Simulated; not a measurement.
# Pd2Ge2Lu, PBE: a self-consistent calculation at fixed positions

Program: an electronic-structure code (development build), plane waves with its own PAW datasets. The cell is a known structure type with other elements put in, then strained and with its atoms displaced. It was generated, and needn't be a real material.

## Input

Lengths are in Å, energies in eV and positions fractional. Keys for the starting density, mixing and convergence are left out.

```yaml
crystal:
  lattice:
    - [0.003747, 4.213595, -0.049291]
    - [4.057604, 0.003747, 0.013044]
    - [2.014964, 2.16804, -5.058159]
  atoms:
    - { symbol: Pd, position: [0.752582, 0.27499, 0.493921] }
    - { symbol: Pd, position: [0.24914, 0.70635, 0.53587] }
    - { symbol: Ge, position: [0.429789, 0.316989, 0.231438] }
    - { symbol: Ge, position: [0.623405, 0.57569, 0.744546] }
    - { symbol: Lu, position: [0.951988, 0.953541, 0.034779] }
kpoints:
  mp_grid: { grid: [5, 5, 4], shift: [0.5, 0.5, 0.0] }
magnetization:
  spin_polarized: false
scf:
  occupations: { method: fermi_dirac, width: 0.0717 }
  lower_state_search: "off"
hamiltonian:
  pseudopotentials: { kind: paw }
  xc: pbe
basis:
  ecutwfc: 420
```

## Result

- Free energy: -37270.3002 eV per cell, -7454.0600 eV per atom (its zero depends on the PAW datasets)
- Energy extrapolated to zero smearing: -37270.2786 eV per cell
- Valence electrons: 89
- k-points at the start of the run: 51
- Spin: not polarised

Electrons near each atom are the smooth valence density's integral over a sphere (radii in Å: Pd 1.40, Ge 1.40, Lu 1.40). The spheres may overlap, only waves up to 11 Å⁻¹ are summed, and the values aren't ionic charges.

| Atom | Electrons |
|---|---|
| Pd 1 | 17.76 |
| Pd 2 | 17.64 |
| Ge 3 | 13.36 |
| Ge 4 | 13.73 |
| Lu 5 | 22.83 |

Long-wave Fourier components of the smooth valence density, as its integral over the cell times exp(-iG·r), in electrons:

| h k l | d, Å | Re | Im |
|---|---|---|---|
| 0 0 1 | 5.039 | -8.33 | -1.73 |
| 1 0 1 | 3.920 | 9.54 | 2.56 |
| 1 0 0 | 3.855 | 1.08 | 8.79 |
| 0 1 0 | 3.772 | -1.49 | 0.26 |
| 0 1 1 | 3.756 | 6.45 | -5.23 |
| 1 1 1 | 2.925 | 11.3 | 11.8 |
| 1 -1 0 | 2.920 | 10.8 | -7.45 |
| 1 0 2 | 2.657 | 24.4 | -1.34 |
| 1 0 -1 | 2.597 | 19.8 | 5.23 |
| 0 1 -1 | 2.596 | 32.4 | 11.9 |
| 0 1 2 | 2.579 | 26.0 | 2.77 |
| 1 -1 1 | 2.549 | 31.2 | -4.93 |
| 1 1 2 | 2.543 | 33.9 | -0.70 |
| 0 0 2 | 2.519 | 15.5 | -12.7 |

This state isn't known to be the ground state.
